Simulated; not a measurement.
# As2Hg2K2Pb, PBE: a self-consistent calculation at fixed positions

Program: an electronic-structure code (development build), plane waves with its own PAW datasets. The cell is a crystal's, with a point defect. It was generated, and needn't be a real material.

## Input

Lengths are in Å, energies in eV and positions fractional. Keys for the starting density, mixing and convergence are left out.

```yaml
crystal:
  lattice:
    - [2.360788, 4.213847, -0.029249]
    - [-2.346076, 4.205353, 0.049175]
    - [-0.173627, 0.02547, 10.78623]
  atoms:
    - { symbol: As, position: [0.334086, 0.363966, 0.266069] }
    - { symbol: As, position: [0.68201, 0.633173, 0.762675] }
    - { symbol: Hg, position: [0.350054, 0.312009, 0.751432] }
    - { symbol: Hg, position: [0.668367, 0.669258, 0.262146] }
    - { symbol: K, position: [0.966737, 0.01426, 0.004203] }
    - { symbol: K, position: [0.053258, 0.997892, 0.49836] }
    - { symbol: Pb, position: [0.66219, 0.702427, 0.966099] }
kpoints:
  mp_grid: { grid: [5, 5, 2], shift: [0.5, 0.5, 0.5] }
magnetization:
  spin_polarized: false
scf:
  occupations: { method: fermi_dirac }
  lower_state_search: "off"
hamiltonian:
  pseudopotentials: { kind: paw }
  xc: pbe
basis:
  ecutwfc: 420
```

## Result

- Free energy: -52318.3832 eV per cell, -7474.0547 eV per atom (its zero depends on the PAW datasets)
- Energy extrapolated to zero smearing: -52318.3298 eV per cell
- Valence electrons: 102
- k-points at the start of the run: 25
- Spin: not polarised

Electrons near each atom are the smooth valence density's integral over a sphere (radii in Å: As 1.40, Hg 1.40, K 1.40, Pb 1.40). The spheres may overlap, only waves up to 11 Å⁻¹ are summed, and the values aren't ionic charges.

| Atom | Electrons |
|---|---|
| As 1 | 13.87 |
| As 2 | 14.32 |
| Hg 3 | 18.60 |
| Hg 4 | 18.57 |
| K 5 | 8.04 |
| K 6 | 7.81 |
| Pb 7 | 12.46 |

Long-wave Fourier components of the smooth valence density, as its integral over the cell times exp(-iG·r), in electrons:

| h k l | d, Å | Re | Im |
|---|---|---|---|
| 0 0 1 | 10.782 | 11.3 | 2.48 |
| 0 0 2 | 5.391 | -35.1 | 12.0 |
| 1 1 0 | 4.210 | -19.2 | -8.22 |
| 1 0 0 | 4.114 | -20.6 | 8.92 |
| 0 1 0 | 4.101 | -19.5 | 7.80 |
| 1 1 1 | 3.928 | -7.58 | -7.68 |
| 1 1 -1 | 3.915 | -3.07 | -2.70 |
| 1 0 -1 | 3.877 | -6.67 | 13.5 |
| 0 1 1 | 3.873 | 5.43 | 9.20 |
| 1 0 1 | 3.810 | -1.15 | 10.0 |
| 0 1 -1 | 3.794 | -9.45 | 7.90 |
| 0 0 3 | 3.594 | 10.7 | 3.92 |
| 1 1 2 | 3.326 | 31.0 | -12.0 |
| 0 1 2 | 3.313 | 29.7 | 2.83 |

This state isn't known to be the ground state.
